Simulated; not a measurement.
# B2Ru2Sb, PBE: a self-consistent calculation at fixed positions

Program: an electronic-structure code (development build), plane waves with its own PAW datasets. The cell is a known structure type with other elements put in, then strained and with its atoms displaced. It was generated, and needn't be a real material.

## Input

Lengths are in Å, energies in eV and positions fractional. Keys for the starting density, mixing and convergence are left out.

```yaml
crystal:
  lattice:
    - [-0.000668, 3.857868, -0.001846]
    - [3.858427, -0.000668, 0.000457]
    - [1.928352, 1.93073, -4.453546]
  atoms:
    - { symbol: B, position: [0.37202, 0.375264, 0.255866] }
    - { symbol: B, position: [0.632008, 0.629584, 0.747409] }
    - { symbol: Ru, position: [0.760485, 0.248472, 0.494489] }
    - { symbol: Ru, position: [0.244486, 0.750012, 0.500471] }
    - { symbol: Sb, position: [0.997839, 0.998273, 0.004866] }
kpoints:
  mp_grid: { grid: [5, 5, 4], shift: [0.5, 0.5, 0.5] }
magnetization:
  spin_polarized: false
scf:
  occupations: { method: fermi_dirac }
  lower_state_search: "off"
hamiltonian:
  pseudopotentials: { kind: paw }
  xc: pbe
basis:
  ecutwfc: 420
```

## Result

- Free energy: -18552.2875 eV per cell, -3710.4575 eV per atom (its zero depends on the PAW datasets)
- Energy extrapolated to zero smearing: -18552.2318 eV per cell
- Valence electrons: 53
- k-points at the start of the run: 50
- Spin: not polarised

Electrons near each atom are the smooth valence density's integral over a sphere (radii in Å: B 1.15, Ru 1.40, Sb 1.40). The spheres may overlap, only waves up to 11 Å⁻¹ are summed, and the values aren't ionic charges.

| Atom | Electrons |
|---|---|
| B 1 | 2.87 |
| B 2 | 2.83 |
| Ru 3 | 15.53 |
| Ru 4 | 15.53 |
| Sb 5 | 13.00 |

Long-wave Fourier components of the smooth valence density, as its integral over the cell times exp(-iG·r), in electrons:

| h k l | d, Å | Re | Im |
|---|---|---|---|
| 0 0 1 | 4.453 | -13.9 | -0.75 |
| 1 0 1 | 3.541 | 6.84 | -0.11 |
| 0 1 0 | 3.541 | 7.69 | 0.14 |
| 0 1 1 | 3.540 | 7.05 | -0.14 |
| 1 0 0 | 3.539 | 8.75 | 0.14 |
| 1 -1 0 | 2.729 | -7.18 | 0.39 |
| 1 1 1 | 2.728 | -7.21 | -0.23 |
| 1 0 2 | 2.354 | 8.44 | -0.37 |
| 0 1 -1 | 2.353 | 8.47 | 0.28 |
| 0 1 2 | 2.353 | 8.88 | -0.37 |
| 1 0 -1 | 2.352 | 7.25 | 0.34 |
| 1 -1 1 | 2.327 | 21.4 | -0.26 |
| 1 1 2 | 2.326 | 21.4 | 0.06 |
| 1 -1 -1 | 2.326 | 21.3 | -0.30 |

This state isn't known to be the ground state.
